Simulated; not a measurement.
# CrCo3Bi, r2SCAN with spin-orbit coupling: a self-consistent calculation at fixed positions

Program: an electronic-structure code (development build), plane waves with its own PAW datasets. The cell is a known structure type with other elements put in, at an estimated volume. It was generated, and needn't be a real material.

## Input

Lengths are in Å, energies in eV and positions fractional. Keys for the starting density, mixing and convergence are left out.

```yaml
crystal:
  lattice:
    - [4.186267, 0.0, 0.0]
    - [0.029225, 4.186161, 0.0]
    - [0.029225, 0.029024, 4.186065]
  atoms:
    - { symbol: Cr, position: [0.5, 0.5, 0.5], spin: 3, spin_axis: [0.00698, 0.00693, 0.99995] }
    - { symbol: Co, position: [0.0, 0.5, 0.5], spin: 3, spin_axis: [0.00698, 0.00693, 0.99995] }
    - { symbol: Co, position: [0.5, 0.0, 0.5], spin: 3, spin_axis: [0.00698, 0.00693, 0.99995] }
    - { symbol: Co, position: [0.5, 0.5, 0.0], spin: 3, spin_axis: [0.00698, 0.00693, 0.99995] }
    - { symbol: Bi, position: [0.0, 0.0, 0.0] }
kpoints:
  mp_grid: { grid: [4, 4, 4], shift: [0.5, 0.5, 0.5] }
magnetization:
  noncollinear: true
  spin_orbit: true
scf:
  occupations: { method: fermi_dirac, width: 0.0293 }
hamiltonian:
  pseudopotentials: { kind: paw_fr }
  xc: r2scan
basis:
  ecutwfc: 500
```

## Result

- Free energy: -31142.8901 eV per cell, -6228.5780 eV per atom (its zero depends on the PAW datasets)
- Energy extrapolated to zero smearing: -31142.8853 eV per cell
- Valence electrons: 80
- k-points at the start of the run: 32
- Spin: spinor wavefunctions
- Total spin moment of the cell: about (0.0, 0.0, 3.8) μB

Electrons near each atom are the smooth valence density's integral over a sphere (radii in Å: Cr 1.40, Co 1.39, Bi 1.40). The spheres may overlap, only waves up to 11 Å⁻¹ are summed, and the values aren't ionic charges. The spin moments are the program's own, under a smooth weight round each atom that overlaps its neighbours', so an atom can show some of a neighbour's spin and they needn't add up to the total.

| Atom | Electrons | Spin moment (x, y, z), μB |
|---|---|---|
| Cr 1 | 15.08 | 0.00, 0.00, 0.42 |
| Co 2 | 17.00 | 0.01, 0.01, 1.13 |
| Co 3 | 17.00 | 0.01, 0.01, 1.13 |
| Co 4 | 17.00 | 0.01, 0.01, 1.13 |
| Bi 5 | 12.84 | 0.00, 0.00, 0.01 |

Long-wave Fourier components of the smooth valence density, as its integral over the cell times exp(-iG·r), in electrons:

| h k l | d, Å | Re | Im |
|---|---|---|---|
| 0 0 1 | 4.186 | -15.2 | 0.00 |
| 1 0 0 | 4.186 | -15.2 | 0.00 |
| 0 1 0 | 4.186 | -15.2 | 0.00 |
| 1 0 1 | 2.970 | 4.65 | 0.00 |
| 0 1 1 | 2.970 | 4.65 | 0.00 |
| 1 1 0 | 2.970 | 4.65 | 0.00 |
| 1 0 -1 | 2.950 | 4.59 | 0.00 |
| 1 -1 0 | 2.950 | 4.59 | 0.00 |
| 0 1 -1 | 2.950 | 4.59 | 0.00 |
| 1 1 1 | 2.434 | 31.5 | 0.00 |
| 1 -1 -1 | 2.411 | 31.2 | 0.00 |
| 1 1 -1 | 2.411 | 31.2 | 0.00 |
| 1 -1 1 | 2.411 | 31.2 | 0.00 |
| 0 0 2 | 2.093 | 41.5 | 0.00 |

This state isn't known to be the ground state.
